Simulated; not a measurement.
# Os, HSE06: a self-consistent calculation at fixed positions

Program: an electronic-structure code (development build), plane waves with its own PAW datasets. The cell is a known structure type with other elements put in, at an estimated volume. It was generated, and needn't be a real material.

## Input

Lengths are in Å, energies in eV and positions fractional. Keys for the starting density, mixing and convergence are left out.

```yaml
crystal:
  lattice:
    - [-1.723589, 1.723589, 1.723589]
    - [1.723589, -1.723589, 1.723589]
    - [1.723589, 1.723589, -1.723589]
  atoms:
    - { symbol: Os, position: [0.0, 0.0, 0.0] }
kpoints:
  mp_grid: { grid: [5, 5, 5], shift: [0, 0, 0] }
magnetization:
  spin_polarized: false
scf:
  occupations: { method: fermi_dirac, width: 0.0137 }
hamiltonian:
  pseudopotentials: { kind: paw }
  xc: hse06
basis:
  ecutwfc: 420
```

## Result

The hybrid ran on the mesh above. Its free energy and density were then corrected to a 7×7×7 mesh, by adding the change that a PBE run showed between the two meshes.

- Free energy: -11383.1810 eV per cell, -11383.1810 eV per atom (its zero depends on the PAW datasets)
- Valence electrons: 16
- k-points at the start of the run: 10
- Spin: not polarised

Electrons near each atom are the smooth valence density's integral over a sphere (radii in Å: Os 1.40). The spheres may overlap, only waves up to 11 Å⁻¹ are summed, and the values aren't ionic charges.

| Atom | Electrons |
|---|---|
| Os 1 | 14.26 |

Long-wave Fourier components of the smooth valence density, as its integral over the cell times exp(-iG·r), in electrons:

| h k l | d, Å | Re | Im |
|---|---|---|---|
| 0 0 1 | 2.438 | 6.94 | 0.00 |
| 0 1 0 | 2.438 | 6.94 | 0.00 |
| 0 1 -1 | 2.438 | 6.94 | 0.00 |
| 1 0 0 | 2.438 | 6.94 | 0.00 |
| 1 0 -1 | 2.438 | 6.94 | 0.00 |
| 1 -1 0 | 2.438 | 6.94 | 0.00 |
| 1 1 -1 | 1.724 | 3.70 | 0.00 |
| 1 -1 1 | 1.724 | 3.70 | 0.00 |
| 1 -1 -1 | 1.724 | 3.70 | 0.00 |
| 0 1 1 | 1.407 | 2.16 | 0.00 |
| 0 1 -2 | 1.407 | 2.16 | 0.00 |
| 0 2 -1 | 1.407 | 2.16 | 0.00 |
| 1 0 1 | 1.407 | 2.16 | 0.00 |
| 1 0 -2 | 1.407 | 2.16 | 0.00 |

A later search on this cell and these settings reached a lower state, so the state above isn't the ground state.
